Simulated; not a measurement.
# VF3K, r2SCAN: a self-consistent calculation at fixed positions

Program: an electronic-structure code (development build), plane waves with its own PAW datasets. The cell matches entry 4344527 of the Crystallography Open Database, at 1.022 times its volume per atom.

## Input

Lengths are in Å, energies in eV and positions fractional. Keys for the starting density, mixing and convergence are left out.

```yaml
crystal:
  lattice:
    - [4.16104425, 0.0, 0.0]
    - [0.0, 4.16104425, 0.0]
    - [0.0, 0.0, 4.16104425]
  atoms:
    - { symbol: V, position: [0.5, 0.5, 0.5] }
    - { symbol: F, position: [0.5, 0.5, 0.0] }
    - { symbol: F, position: [0.0, 0.5, 0.5] }
    - { symbol: F, position: [0.5, 0.0, 0.5] }
    - { symbol: K, position: [0.0, 0.0, 0.0] }
kpoints:
  mp_grid: { grid: [4, 4, 4], shift: [0.5, 0.5, 0.5] }
magnetization:
  spin_polarized: false
scf:
  occupations: { method: fermi_dirac }
  lower_state_search: "off"
hamiltonian:
  pseudopotentials: { kind: paw }
  xc: r2scan
basis:
  ecutwfc: 500
```

## Result

- Free energy: -6893.1635 eV per cell, -1378.6327 eV per atom (its zero depends on the PAW datasets)
- Energy extrapolated to zero smearing: -6893.0412 eV per cell
- Valence electrons: 43
- k-points at the start of the run: 4
- Spin: not polarised

Electrons near each atom are the smooth valence density's integral over a sphere (radii in Å: V 1.40, F 0.96, K 1.40). The spheres may overlap, only waves up to 11 Å⁻¹ are summed, and the values aren't ionic charges.

| Atom | Electrons |
|---|---|
| V 1 | 12.26 |
| F 2 | 6.75 |
| F 3 | 6.75 |
| F 4 | 6.75 |
| K 5 | 7.82 |

Long-wave Fourier components of the smooth valence density, as its integral over the cell times exp(-iG·r), in electrons:

| h k l | d, Å | Re | Im |
|---|---|---|---|
| 0 0 1 | 4.161 | -9.86 | 0.00 |
| 0 1 0 | 4.161 | -9.86 | 0.00 |
| 1 0 0 | 4.161 | -9.86 | 0.00 |
| 0 1 1 | 2.942 | 7.73 | 0.00 |
| 0 1 -1 | 2.942 | 7.73 | 0.00 |
| 1 0 1 | 2.942 | 7.73 | 0.00 |
| 1 0 -1 | 2.942 | 7.73 | 0.00 |
| 1 1 0 | 2.942 | 7.73 | 0.00 |
| 1 -1 0 | 2.942 | 7.73 | 0.00 |
| 1 1 1 | 2.402 | 11.2 | 0.00 |
| 1 1 -1 | 2.402 | 11.2 | 0.00 |
| 1 -1 1 | 2.402 | 11.2 | 0.00 |
| 1 -1 -1 | 2.402 | 11.2 | 0.00 |
| 0 0 2 | 2.080 | 21.7 | 0.00 |

This state isn't known to be the ground state.
